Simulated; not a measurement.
# Pb4Te4Br, r2SCAN: a self-consistent calculation at fixed positions

Program: an electronic-structure code (development build), plane waves with its own PAW datasets. The cell is a crystal's, with a point defect. It was generated, and needn't be a real material.

## Input

Lengths are in Å, energies in eV and positions fractional. Keys for the starting density, mixing and convergence are left out.

```yaml
crystal:
  lattice:
    - [-3.150202, 0.066486, 3.334203]
    - [3.276762, -6.377633, 3.327791]
    - [3.402847, 6.636691, 3.71982]
  atoms:
    - { symbol: Pb, position: [0.02366, 0.977836, 0.987682] }
    - { symbol: Pb, position: [0.990898, 0.490986, 0.486013] }
    - { symbol: Pb, position: [0.530432, 0.025057, 0.511845] }
    - { symbol: Pb, position: [0.470419, 0.490263, 0.97678] }
    - { symbol: Te, position: [0.027762, 0.259953, 0.730756] }
    - { symbol: Te, position: [0.016042, 0.756533, 0.261849] }
    - { symbol: Te, position: [0.508753, 0.25824, 0.270732] }
    - { symbol: Te, position: [0.519461, 0.774741, 0.736098] }
    - { symbol: Br, position: [0.917804, 0.86415, 0.603191] }
kpoints:
  mp_grid: { grid: [4, 3, 3], shift: [0.0, 0.0, 0.5] }
magnetization:
  spin_polarized: false
scf:
  occupations: { method: fermi_dirac }
  lower_state_search: "off"
hamiltonian:
  pseudopotentials: { kind: paw }
  xc: r2scan
basis:
  ecutwfc: 500
```

## Result

- Free energy: -78453.3731 eV per cell, -8717.0415 eV per atom (its zero depends on the PAW datasets)
- Energy extrapolated to zero smearing: -78453.3183 eV per cell
- Valence electrons: 127
- k-points at the start of the run: 19
- Spin: not polarised

Electrons near each atom are the smooth valence density's integral over a sphere (radii in Å: Pb 1.40, Te 1.40, Br 1.40). The spheres may overlap, only waves up to 11 Å⁻¹ are summed, and the values aren't ionic charges.

| Atom | Electrons |
|---|---|
| Pb 1 | 11.86 |
| Pb 2 | 11.93 |
| Pb 3 | 12.07 |
| Pb 4 | 11.82 |
| Te 5 | 14.16 |
| Te 6 | 14.13 |
| Te 7 | 14.10 |
| Te 8 | 14.33 |
| Br 9 | 6.66 |

Long-wave Fourier components of the smooth valence density, as its integral over the cell times exp(-iG·r), in electrons:

| h k l | d, Å | Re | Im |
|---|---|---|---|
| 0 0 1 | 7.973 | -11.0 | 6.21 |
| 0 1 0 | 7.574 | 4.89 | 2.69 |
| 0 1 -1 | 6.498 | -0.63 | -3.49 |
| 0 1 1 | 4.842 | -4.41 | 5.52 |
| 1 0 0 | 4.579 | 4.22 | 0.20 |
| 1 0 1 | 4.079 | -3.53 | -7.00 |
| 0 1 -2 | 4.036 | -3.41 | 6.55 |
| 0 0 2 | 3.987 | -7.20 | 0.35 |
| 1 1 0 | 3.965 | -1.87 | 8.95 |
| 0 2 -1 | 3.878 | 10.3 | -0.56 |
| 1 -1 0 | 3.873 | 3.45 | -2.63 |
| 1 0 -1 | 3.870 | -1.65 | -6.68 |
| 1 -1 1 | 3.791 | -10.9 | 5.20 |
| 0 2 0 | 3.787 | -9.13 | 12.6 |

This state isn't known to be the ground state.
